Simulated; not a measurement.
# La6Sb2O5, a composed functional: a self-consistent calculation at fixed positions

Program: an electronic-structure code (development build), plane waves with its own PAW datasets. The cell is a crystal's, with a point defect. It was generated, and needn't be a real material.

## Input

Lengths are in Å, energies in eV and positions fractional. Keys for the starting density, mixing and convergence are left out.

```yaml
crystal:
  lattice:
    - [0.158614, 4.137289, 0.000261]
    - [7.155439, -1.800952, -0.015952]
    - [-0.970462, 2.028196, -10.745124]
  atoms:
    - { symbol: La, position: [0.700514, 0.841055, 0.532906] }
    - { symbol: La, position: [0.415062, 0.22085, 0.434529] }
    - { symbol: La, position: [0.650791, 0.37902, 0.097727] }
    - { symbol: La, position: [0.361868, 0.62029, 0.914782] }
    - { symbol: La, position: [0.181012, 0.109824, 0.788984] }
    - { symbol: La, position: [0.842843, 0.875154, 0.178581] }
    - { symbol: Sb, position: [0.13573, 0.548222, 0.345446] }
    - { symbol: Sb, position: [0.898808, 0.426004, 0.689614] }
    - { symbol: O, position: [0.223198, 0.929376, 0.576885] }
    - { symbol: O, position: [0.836266, 0.066885, 0.41049] }
    - { symbol: O, position: [0.508186, 0.068585, 0.204816] }
    - { symbol: O, position: [0.178437, 0.326254, 0.981597] }
    - { symbol: O, position: [0.87069, 0.701763, 0.013864] }
kpoints:
  mp_grid: { grid: [5, 3, 2], shift: [0.0, 0.0, 0.0] }
magnetization:
  spin_polarized: false
scf:
  occupations: { method: fermi_dirac }
  lower_state_search: "off"
hamiltonian:
  pseudopotentials: { kind: paw }
  xc: { exchange: { rpw86: 0.86, b88: 0.14 }, correlation: pbe }
basis:
  ecutwfc: 420
```

## Result

- Free energy: -53756.7060 eV per cell, -4135.1312 eV per atom (its zero depends on the PAW datasets)
- Energy extrapolated to zero smearing: -53756.6033 eV per cell
- Valence electrons: 126
- k-points at the start of the run: 16
- Spin: not polarised

Electrons near each atom are the smooth valence density's integral over a sphere (radii in Å: La 1.40, Sb 1.40, O 0.95). The spheres may overlap, only waves up to 11 Å⁻¹ are summed, and the values aren't ionic charges.

| Atom | Electrons |
|---|---|
| La 1 | 8.47 |
| La 2 | 8.24 |
| La 3 | 8.21 |
| La 4 | 8.32 |
| La 5 | 8.17 |
| La 6 | 8.47 |
| Sb 7 | 13.21 |
| Sb 8 | 13.18 |
| O 9 | 5.74 |
| O 10 | 5.74 |
| O 11 | 5.65 |
| O 12 | 5.69 |
| O 13 | 5.79 |

Long-wave Fourier components of the smooth valence density, as its integral over the cell times exp(-iG·r), in electrons:

| h k l | d, Å | Re | Im |
|---|---|---|---|
| 0 0 1 | 10.748 | -5.74 | -6.32 |
| 0 1 0 | 7.187 | -7.04 | -4.61 |
| 0 1 -1 | 6.255 | -16.9 | 6.03 |
| 0 1 1 | 5.728 | -7.39 | -2.96 |
| 0 0 2 | 5.374 | 4.85 | 0.56 |
| 0 1 -2 | 4.514 | -1.10 | 14.7 |
| 0 1 2 | 4.120 | 3.45 | 0.09 |
| 1 0 0 | 3.999 | 11.7 | -0.43 |
| 1 0 1 | 3.960 | 1.47 | 7.57 |
| 1 -1 1 | 3.846 | 14.2 | -0.94 |
| 1 -1 0 | 3.812 | -4.68 | -0.33 |
| 0 2 0 | 3.593 | 11.9 | 3.03 |
| 0 0 3 | 3.583 | 8.69 | -7.28 |
| 1 0 -1 | 3.567 | -8.06 | -6.36 |

This state isn't known to be the ground state.
